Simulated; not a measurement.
# SeRb2Cl6, PBE with spin-orbit coupling: a self-consistent calculation at fixed positions

Program: an electronic-structure code (development build), plane waves with its own PAW datasets. The cell matches entry 1010186 of the Crystallography Open Database, at 1.026 times its volume per atom.

## Input

Lengths are in Å, energies in eV and positions fractional. Keys for the starting density, mixing and convergence are left out.

```yaml
crystal:
  lattice:
    - [0.0, 5.031418, 5.031418]
    - [5.031418, 0.0, 5.031418]
    - [5.031418, 5.031418, 0.0]
  atoms:
    - { symbol: Se, position: [0.0, 0.0, 0.0] }
    - { symbol: Rb, position: [0.25, 0.25, 0.25] }
    - { symbol: Rb, position: [0.75, 0.75, 0.75] }
    - { symbol: Cl, position: [0.76, 0.24, 0.24] }
    - { symbol: Cl, position: [0.24, 0.76, 0.24] }
    - { symbol: Cl, position: [0.24, 0.76, 0.76] }
    - { symbol: Cl, position: [0.76, 0.24, 0.76] }
    - { symbol: Cl, position: [0.24, 0.24, 0.76] }
    - { symbol: Cl, position: [0.76, 0.76, 0.24] }
kpoints:
  mp_grid: { grid: [3, 3, 3], shift: [0.0, 0.0, 0.0] }
magnetization:
  noncollinear: true
  spin_orbit: true
scf:
  occupations: { method: fermi_dirac }
hamiltonian:
  pseudopotentials: { kind: paw_fr }
  xc: pbe
basis:
  ecutwfc: 420
```

## Result

- Free energy: -18492.2107 eV per cell, -2054.6901 eV per atom (its zero depends on the PAW datasets)
- Energy extrapolated to zero smearing: -18492.2107 eV per cell
- Valence electrons: 76
- k-points at the start of the run: 4
- Spin: spinor wavefunctions, with every site's spin moment under 0.01 μB

Electrons near each atom are the smooth valence density's integral over a sphere (radii in Å: Se 1.40, Rb 1.40, Cl 1.28). The spheres may overlap, only waves up to 11 Å⁻¹ are summed, and the values aren't ionic charges.

| Atom | Electrons |
|---|---|
| Se 1 | 14.83 |
| Rb 2 | 7.43 |
| Rb 3 | 7.43 |
| Cl 4 | 6.18 |
| Cl 5 | 6.18 |
| Cl 6 | 6.18 |
| Cl 7 | 6.18 |
| Cl 8 | 6.18 |
| Cl 9 | 6.18 |

Long-wave Fourier components of the smooth valence density, as its integral over the cell times exp(-iG·r), in electrons:

| h k l | d, Å | Re | Im |
|---|---|---|---|
| 0 0 1 | 5.810 | 16.1 | 0.00 |
| 0 1 0 | 5.810 | 16.1 | 0.00 |
| 1 0 0 | 5.810 | 16.1 | 0.00 |
| 1 1 1 | 5.810 | 16.1 | 0.00 |
| 0 1 1 | 5.031 | 11.5 | 0.00 |
| 1 0 1 | 5.031 | 11.5 | 0.00 |
| 1 1 0 | 5.031 | 11.5 | 0.00 |
| 0 1 -1 | 3.558 | 13.1 | 0.00 |
| 1 0 -1 | 3.558 | 13.1 | 0.00 |
| 1 1 2 | 3.558 | 13.1 | 0.00 |
| 1 2 1 | 3.558 | 13.1 | 0.00 |
| 1 -1 0 | 3.558 | 13.1 | 0.00 |
| 2 1 1 | 3.558 | 13.1 | 0.00 |
| 0 1 2 | 3.034 | 10.2 | 0.00 |

This state isn't known to be the ground state.
